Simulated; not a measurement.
# O4Zr2, PBE with spin-orbit coupling: a self-consistent calculation at fixed positions

Program: an electronic-structure code (development build), plane waves with its own PAW datasets. The cell matches entry 1539831 of the Crystallography Open Database, at 1.003 times its volume per atom.

## Input

Lengths are in Å, energies in eV and positions fractional. Keys for the starting density, mixing and convergence are left out.

```yaml
crystal:
  lattice:
    - [3.59497052, 0.0, 0.0]
    - [0.0, 3.59497052, 0.0]
    - [0.0, 0.0, 5.1838602]
  atoms:
    - { symbol: O, position: [0.25, 0.25, 0.454] }
    - { symbol: O, position: [0.25, 0.25, 0.954] }
    - { symbol: O, position: [0.75, 0.75, 0.546] }
    - { symbol: O, position: [0.75, 0.75, 0.046] }
    - { symbol: Zr, position: [0.75, 0.25, 0.25] }
    - { symbol: Zr, position: [0.25, 0.75, 0.75] }
kpoints:
  mp_grid: { grid: [5, 5, 4], shift: [0.0, 0.0, 0.0] }
magnetization:
  noncollinear: true
  spin_orbit: true
scf:
  occupations: { method: methfessel_paxton, width: 0.0308 }
hamiltonian:
  pseudopotentials: { kind: paw_fr }
  xc: pbe
basis:
  ecutwfc: 420
```

## Result

- Free energy: -10649.5195 eV per cell, -1774.9199 eV per atom (its zero depends on the PAW datasets)
- Energy extrapolated to zero smearing: -10649.5195 eV per cell
- Valence electrons: 48
- k-points at the start of the run: 18
- Spin: spinor wavefunctions, with every site's spin moment under 0.01 μB

Electrons near each atom are the smooth valence density's integral over a sphere (radii in Å: O 0.95, Zr 1.40). The spheres may overlap, only waves up to 11 Å⁻¹ are summed, and the values aren't ionic charges.

| Atom | Electrons |
|---|---|
| O 1 | 5.80 |
| O 2 | 5.80 |
| O 3 | 5.80 |
| O 4 | 5.80 |
| Zr 5 | 10.28 |
| Zr 6 | 10.28 |

Long-wave Fourier components of the smooth valence density, as its integral over the cell times exp(-iG·r), in electrons:

| h k l | d, Å | Re | Im |
|---|---|---|---|
| 0 1 1 | 2.954 | -11.5 | 0.00 |
| 0 1 -1 | 2.954 | 11.5 | 0.00 |
| 1 0 1 | 2.954 | 11.5 | 0.00 |
| 1 0 -1 | 2.954 | -11.5 | 0.00 |
| 0 0 2 | 2.592 | 3.87 | 0.00 |
| 1 1 0 | 2.542 | -6.62 | 0.00 |
| 1 -1 0 | 2.542 | 6.62 | 0.00 |
| 0 1 2 | 2.103 | 7.22 | 0.00 |
| 0 1 -2 | 2.103 | -7.22 | 0.00 |
| 1 0 2 | 2.103 | 7.22 | 0.00 |
| 1 0 -2 | 2.103 | -7.22 | 0.00 |
| 1 1 2 | 1.815 | -14.0 | 0.00 |
| 1 1 -2 | 1.815 | -14.0 | 0.00 |
| 1 -1 2 | 1.815 | 14.0 | 0.00 |

This state isn't known to be the ground state.
